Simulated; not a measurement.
# Ge4Co4, PBE: a self-consistent calculation at fixed positions

Program: an electronic-structure code (development build), plane waves with its own PAW datasets. The cell is a known structure type with other elements put in, then strained and with its atoms displaced. It was generated, and needn't be a real material.

## Input

Lengths are in Å, energies in eV and positions fractional. Keys for the starting density, mixing and convergence are left out.

```yaml
crystal:
  lattice:
    - [4.761425, 0.105314, -0.011937]
    - [0.105314, 4.803939, -0.157394]
    - [-0.011937, -0.157394, 4.802083]
  atoms:
    - { symbol: Ge, position: [0.840331, 0.852024, 0.835044] }
    - { symbol: Ge, position: [0.669221, 0.156067, 0.355905] }
    - { symbol: Ge, position: [0.344081, 0.666164, 0.154805] }
    - { symbol: Ge, position: [0.155756, 0.341867, 0.651054] }
    - { symbol: Co, position: [0.134864, 0.130112, 0.12324] }
    - { symbol: Co, position: [0.353211, 0.848477, 0.627477] }
    - { symbol: Co, position: [0.626041, 0.368034, 0.860554] }
    - { symbol: Co, position: [0.86836, 0.640944, 0.368894] }
kpoints:
  mp_grid: { grid: [4, 4, 4], shift: [0.0, 0.0, 0.5] }
magnetization:
  spin_polarized: false
scf:
  occupations: { method: fermi_dirac }
  lower_state_search: "off"
hamiltonian:
  pseudopotentials: { kind: paw }
  xc: pbe
basis:
  ecutwfc: 420
```

## Result

- Free energy: -37685.4209 eV per cell, -4710.6776 eV per atom (its zero depends on the PAW datasets)
- Energy extrapolated to zero smearing: -37685.3393 eV per cell
- Valence electrons: 124
- k-points at the start of the run: 32
- Spin: not polarised

Electrons near each atom are the smooth valence density's integral over a sphere (radii in Å: Ge 1.40, Co 1.39). The spheres may overlap, only waves up to 11 Å⁻¹ are summed, and the values aren't ionic charges.

| Atom | Electrons |
|---|---|
| Ge 1 | 13.12 |
| Ge 2 | 13.07 |
| Ge 3 | 13.14 |
| Ge 4 | 13.11 |
| Co 5 | 16.75 |
| Co 6 | 16.78 |
| Co 7 | 16.78 |
| Co 8 | 16.77 |

Long-wave Fourier components of the smooth valence density, as its integral over the cell times exp(-iG·r), in electrons:

| h k l | d, Å | Re | Im |
|---|---|---|---|
| 0 0 1 | 4.794 | -1.81 | 1.51 |
| 0 1 0 | 4.793 | 0.58 | 1.82 |
| 1 0 0 | 4.758 | 1.10 | -0.82 |
| 0 1 -1 | 3.506 | 0.00 | -7.45 |
| 1 1 0 | 3.453 | 3.85 | -6.90 |
| 1 0 -1 | 3.382 | -0.93 | 6.47 |
| 1 0 1 | 3.372 | -0.86 | -9.10 |
| 1 -1 0 | 3.305 | 0.76 | -6.28 |
| 0 1 1 | 3.284 | 2.13 | -9.43 |
| 1 1 -1 | 2.870 | 20.6 | -2.04 |
| 1 -1 1 | 2.778 | 21.5 | 2.06 |
| 1 1 1 | 2.739 | 17.5 | -1.37 |
| 1 -1 -1 | 2.668 | 21.0 | -2.97 |
| 0 0 2 | 2.397 | -14.6 | -0.46 |

This state isn't known to be the ground state.
